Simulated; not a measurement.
# Rb2F6GeAl3CePd2, PBE: a self-consistent calculation at fixed positions

Program: an electronic-structure code (development build), plane waves with its own PAW datasets. The cell is a stack of two films. It was generated, and needn't be a real material.

## Input

Lengths are in Å, energies in eV and positions fractional. Keys for the starting density, mixing and convergence are left out.

```yaml
crystal:
  lattice:
    - [5.739373, 0.028166, -0.160404]
    - [0.022496, 4.576673, -0.008241]
    - [-0.294121, -0.01892, 10.560269]
  atoms:
    - { symbol: Rb, position: [0.701472, 0.521814, 0.140726] }
    - { symbol: Rb, position: [0.204532, 0.18096, 0.329307] }
    - { symbol: F, position: [0.0079, 0.054715, 0.030032] }
    - { symbol: F, position: [0.4025, 0.069041, 0.041653] }
    - { symbol: F, position: [0.733788, 0.084362, 0.333079] }
    - { symbol: F, position: [0.901528, 0.631377, 0.405863] }
    - { symbol: F, position: [0.180817, 0.624177, 0.114625] }
    - { symbol: F, position: [0.487705, 0.647003, 0.412717] }
    - { symbol: Ge, position: [0.723806, 0.831667, 0.500347] }
    - { symbol: Al, position: [0.717795, 0.749958, 0.876606] }
    - { symbol: Al, position: [0.234584, 0.776191, 0.866084] }
    - { symbol: Al, position: [0.50509, 0.721716, 0.642575] }
    - { symbol: Ce, position: [0.962109, 0.234677, 0.648934] }
    - { symbol: Pd, position: [0.418801, 0.210493, 0.784294] }
    - { symbol: Pd, position: [0.948707, 0.243045, 0.917798] }
kpoints:
  mp_grid: { grid: [3, 4, 2], shift: [0.0, 0.5, 0.5] }
magnetization:
  spin_polarized: false
scf:
  occupations: { method: fermi_dirac }
  lower_state_search: "off"
hamiltonian:
  pseudopotentials: { kind: paw }
  xc: pbe
basis:
  ecutwfc: 420
```

## Result

- Free energy: -37809.9793 eV per cell, -2520.6653 eV per atom (its zero depends on the PAW datasets)
- Energy extrapolated to zero smearing: -37809.8270 eV per cell
- Valence electrons: 131
- k-points at the start of the run: 12
- Spin: not polarised

Electrons near each atom are the smooth valence density's integral over a sphere (radii in Å: Rb 1.40, F 0.96, Ge 1.40, Al 1.40, Ce 1.40, Pd 1.40). The spheres may overlap, only waves up to 11 Å⁻¹ are summed, and the values aren't ionic charges.

| Atom | Electrons |
|---|---|
| Rb 1 | 7.47 |
| Rb 2 | 7.46 |
| F 3 | 7.29 |
| F 4 | 6.61 |
| F 5 | 6.68 |
| F 6 | 6.78 |
| F 7 | 6.62 |
| F 8 | 6.73 |
| Ge 9 | 14.22 |
| Al 10 | 1.96 |
| Al 11 | 1.91 |
| Al 12 | 2.34 |
| Ce 13 | 9.37 |
| Pd 14 | 17.26 |
| Pd 15 | 19.12 |

Long-wave Fourier components of the smooth valence density, as its integral over the cell times exp(-iG·r), in electrons:

| h k l | d, Å | Re | Im |
|---|---|---|---|
| 0 0 1 | 10.548 | 5.75 | 5.33 |
| 1 0 0 | 5.732 | 7.36 | 11.2 |
| 0 0 2 | 5.274 | 12.1 | 17.4 |
| 1 0 -1 | 5.159 | 5.30 | -16.1 |
| 1 0 1 | 4.923 | 15.3 | -19.4 |
| 0 1 0 | 4.577 | 11.7 | -20.9 |
| 0 1 -1 | 4.203 | -21.1 | -31.3 |
| 0 1 1 | 4.194 | 26.0 | -18.0 |
| 1 0 -2 | 3.994 | 19.9 | 14.3 |
| 1 0 2 | 3.778 | 8.66 | 14.8 |
| 1 1 0 | 3.594 | -13.0 | -9.37 |
| 1 -1 0 | 3.560 | 10.2 | 10.1 |
| 0 0 3 | 3.516 | 0.84 | -20.0 |
| 0 1 -2 | 3.462 | -5.78 | 14.2 |

This state isn't known to be the ground state.
